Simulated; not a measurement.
# Cr4V2C4, r2SCAN: a self-consistent calculation at fixed positions

Program: an electronic-structure code (development build), plane waves with its own PAW datasets. The cell is disordered. It was generated, and needn't be a real material.

## Input

Lengths are in Å, energies in eV and positions fractional. Keys for the starting density, mixing and convergence are left out.

```yaml
crystal:
  lattice:
    - [4.37611, -0.140169, -0.7827]
    - [0.310478, 4.943533, -0.109572]
    - [-0.425329, 0.267129, 4.973536]
  atoms:
    - { symbol: Cr, position: [0.262769, 0.139498, 0.835762] }
    - { symbol: Cr, position: [0.733558, 0.015029, 0.714122] }
    - { symbol: Cr, position: [0.209535, 0.721029, 0.597156] }
    - { symbol: Cr, position: [0.795101, 0.416828, 0.466029] }
    - { symbol: V, position: [0.510422, 0.835082, 0.25622] }
    - { symbol: V, position: [0.992447, 0.071462, 0.2087] }
    - { symbol: C, position: [0.435595, 0.467237, 0.048411] }
    - { symbol: C, position: [0.548655, 0.416828, 0.752139] }
    - { symbol: C, position: [0.284534, 0.337099, 0.471068] }
    - { symbol: C, position: [0.634471, 0.690894, 0.914667] }
kpoints:
  mp_grid: { grid: [4, 4, 4], shift: [0.5, 0.0, 0.5] }
magnetization:
  spin_polarized: false
scf:
  occupations: { method: fermi_dirac }
  lower_state_search: "off"
hamiltonian:
  pseudopotentials: { kind: paw }
  xc: r2scan
basis:
  ecutwfc: 500
```

## Result

- Free energy: -20360.4337 eV per cell, -2036.0434 eV per atom (its zero depends on the PAW datasets)
- Energy extrapolated to zero smearing: -20360.2899 eV per cell
- Valence electrons: 98
- k-points at the start of the run: 32
- Spin: not polarised

Electrons near each atom are the smooth valence density's integral over a sphere (radii in Å: Cr 1.40, V 1.40, C 1.06). The spheres may overlap, only waves up to 11 Å⁻¹ are summed, and the values aren't ionic charges.

| Atom | Electrons |
|---|---|
| Cr 1 | 14.34 |
| Cr 2 | 14.15 |
| Cr 3 | 14.07 |
| Cr 4 | 13.99 |
| V 5 | 12.75 |
| V 6 | 12.53 |
| C 7 | 3.90 |
| C 8 | 4.34 |
| C 9 | 3.92 |
| C 10 | 4.06 |

Long-wave Fourier components of the smooth valence density, as its integral over the cell times exp(-iG·r), in electrons:

| h k l | d, Å | Re | Im |
|---|---|---|---|
| 0 1 0 | 4.948 | 13.5 | -1.88 |
| 0 0 1 | 4.823 | -12.8 | 8.05 |
| 1 0 0 | 4.290 | -4.21 | 0.00 |
| 1 0 -1 | 3.726 | -11.0 | -2.71 |
| 0 1 1 | 3.518 | 15.8 | -2.59 |
| 0 1 -1 | 3.393 | 6.76 | -6.72 |
| 1 1 0 | 3.312 | 7.80 | -10.6 |
| 1 -1 0 | 3.176 | 0.61 | 7.52 |
| 1 1 -1 | 2.989 | 8.92 | 1.84 |
| 1 -1 -1 | 2.964 | 13.4 | 4.24 |
| 1 0 1 | 2.856 | -0.41 | -7.83 |
| 1 1 1 | 2.528 | -23.0 | -4.55 |
| 0 2 0 | 2.474 | 4.27 | -2.09 |
| 1 -1 1 | 2.422 | 25.4 | 0.43 |

This state isn't known to be the ground state.
